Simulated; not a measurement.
# Sb4Se4I4, r2SCAN: a self-consistent calculation at fixed positions

Program: an electronic-structure code (development build), plane waves with its own PAW datasets. The cell is a slab in vacuum. It was generated, and needn't be a real material.

## Input

Lengths are in Å, energies in eV and positions fractional. Keys for the starting density, mixing and convergence are left out.

```yaml
crystal:
  lattice:
    - [4.174632, 0.0, 0.0]
    - [0.007225, 10.504642, 0.0]
    - [0.0, 0.0, 16.533183]
  atoms:
    - { symbol: Sb, position: [0.231763, 0.121543, 0.461197] }
    - { symbol: Sb, position: [0.767655, 0.633812, 0.075394] }
    - { symbol: Sb, position: [0.228408, 0.38689, 0.191381] }
    - { symbol: Sb, position: [0.737122, 0.874108, 0.340946] }
    - { symbol: Se, position: [0.251705, 0.048193, 0.312236] }
    - { symbol: Se, position: [0.73176, 0.548194, 0.220556] }
    - { symbol: Se, position: [0.238892, 0.458732, 0.042393] }
    - { symbol: Se, position: [0.754016, 0.953797, 0.487144] }
    - { symbol: I, position: [0.244779, 0.82116, 0.147178] }
    - { symbol: I, position: [0.728834, 0.326477, 0.396] }
    - { symbol: I, position: [0.204101, 0.672885, 0.405025] }
    - { symbol: I, position: [0.74385, 0.162787, 0.120164] }
kpoints:
  mp_grid: { grid: [4, 2, 1], shift: [0.5, 0.0, 0.0] }
magnetization:
  spin_polarized: false
scf:
  occupations: { method: fermi_dirac }
  lower_state_search: "off"
hamiltonian:
  pseudopotentials: { kind: paw }
  xc: r2scan
basis:
  ecutwfc: 500
```

## Result

- Free energy: -78024.5021 eV per cell, -6502.0418 eV per atom (its zero depends on the PAW datasets)
- Energy extrapolated to zero smearing: -78024.5020 eV per cell
- Valence electrons: 192
- k-points at the start of the run: 4
- Spin: not polarised

Electrons near each atom are the smooth valence density's integral over a sphere (radii in Å: Sb 1.40, Se 1.40, I 1.40). The spheres may overlap, only waves up to 11 Å⁻¹ are summed, and the values aren't ionic charges.

| Atom | Electrons |
|---|---|
| Sb 1 | 12.92 |
| Sb 2 | 12.91 |
| Sb 3 | 12.89 |
| Sb 4 | 12.89 |
| Se 5 | 14.99 |
| Se 6 | 15.04 |
| Se 7 | 14.99 |
| Se 8 | 15.05 |
| I 9 | 15.07 |
| I 10 | 15.06 |
| I 11 | 15.05 |
| I 12 | 15.03 |

Long-wave Fourier components of the smooth valence density, as its integral over the cell times exp(-iG·r), in electrons:

| h k l | d, Å | Re | Im |
|---|---|---|---|
| 0 0 1 | 16.533 | -12.3 | -116 |
| 0 1 0 | 10.505 | 0.31 | 2.71 |
| 0 1 1 | 8.866 | -38.2 | 6.82 |
| 0 1 -1 | 8.866 | -44.7 | -1.88 |
| 0 0 2 | 8.267 | 14.0 | -2.53 |
| 0 1 2 | 6.496 | 6.54 | 20.2 |
| 0 1 -2 | 6.496 | 4.95 | -26.3 |
| 0 0 3 | 5.511 | -18.4 | -56.1 |
| 0 2 0 | 5.252 | 15.9 | -3.07 |
| 0 2 1 | 5.006 | 0.56 | -8.69 |
| 0 2 -1 | 5.006 | -0.89 | 3.34 |
| 0 1 3 | 4.880 | -7.74 | 6.06 |
| 0 1 -3 | 4.880 | -8.65 | 2.75 |
| 0 2 2 | 4.433 | -5.28 | -9.52 |

This state isn't known to be the ground state.
